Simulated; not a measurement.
# H6Cs2Be2, a composed functional: a self-consistent calculation at fixed positions

Program: an electronic-structure code (development build), plane waves with its own PAW datasets. The cell is strained, with displaced atoms. It was generated, and needn't be a real material.

## Input

Lengths are in Å, energies in eV and positions fractional. Keys for the starting density, mixing and convergence are left out.

```yaml
crystal:
  lattice:
    - [5.21056, 0.000396, -0.014101]
    - [0.000461, 6.078393, -0.017702]
    - [-2.494979, -0.022442, 7.640389]
  atoms:
    - { symbol: H, position: [0.893948, 0.250178, 0.638847] }
    - { symbol: H, position: [0.100675, 0.745608, 0.364225] }
    - { symbol: Cs, position: [0.195555, 0.741525, 0.770766] }
    - { symbol: Cs, position: [0.818893, 0.246742, 0.244217] }
    - { symbol: H, position: [0.697533, 0.451507, 0.829136] }
    - { symbol: H, position: [0.303169, 0.953378, 0.172167] }
    - { symbol: H, position: [0.313295, 0.558122, 0.171199] }
    - { symbol: H, position: [0.694587, 0.045946, 0.831243] }
    - { symbol: Be, position: [0.762097, 0.256542, 0.765189] }
    - { symbol: Be, position: [0.23668, 0.744699, 0.231368] }
kpoints:
  mp_grid: { grid: [4, 3, 3], shift: [0.5, 0.0, 0.0] }
magnetization:
  spin_polarized: false
scf:
  occupations: { method: fermi_dirac, width: 0.0298 }
  lower_state_search: "off"
hamiltonian:
  pseudopotentials: { kind: paw }
  xc: { exchange: slater, correlation: vwn5 }
basis:
  ecutwfc: 420
```

## Result

- Free energy: -11281.5547 eV per cell, -1128.1555 eV per atom (its zero depends on the PAW datasets)
- Energy extrapolated to zero smearing: -11281.5547 eV per cell
- Valence electrons: 28
- k-points at the start of the run: 18
- Spin: not polarised

Electrons near each atom are the smooth valence density's integral over a sphere (radii in Å: H 0.66, Cs 1.40, Be 1.31). The spheres may overlap, only waves up to 11 Å⁻¹ are summed, and the values aren't ionic charges.

| Atom | Electrons |
|---|---|
| H 1 | 0.68 |
| H 2 | 0.65 |
| Cs 3 | 6.66 |
| Cs 4 | 6.66 |
| H 5 | 0.68 |
| H 6 | 0.66 |
| H 7 | 0.70 |
| H 8 | 0.65 |
| Be 9 | 2.20 |
| Be 10 | 2.21 |

Long-wave Fourier components of the smooth valence density, as its integral over the cell times exp(-iG·r), in electrons:

| h k l | d, Å | Re | Im |
|---|---|---|---|
| 0 0 1 | 7.633 | 2.22 | -0.05 |
| 0 1 0 | 6.078 | -0.31 | 0.06 |
| 1 0 0 | 4.949 | 4.76 | -0.15 |
| 1 0 -1 | 4.913 | -5.31 | -0.06 |
| 0 1 -1 | 4.769 | 6.24 | 0.97 |
| 0 1 1 | 4.742 | -6.20 | 0.13 |
| 1 -1 0 | 3.841 | -12.3 | 0.67 |
| 1 1 0 | 3.834 | 12.2 | -0.13 |
| 1 1 -1 | 3.825 | 3.22 | 0.17 |
| 1 -1 -1 | 3.817 | -2.99 | 0.18 |
| 0 0 2 | 3.817 | -12.8 | 0.81 |
| 1 0 1 | 3.662 | 0.85 | -0.71 |
| 1 0 -2 | 3.619 | -2.00 | -0.26 |
| 0 1 -2 | 3.241 | 1.79 | 0.18 |

This state isn't known to be the ground state.
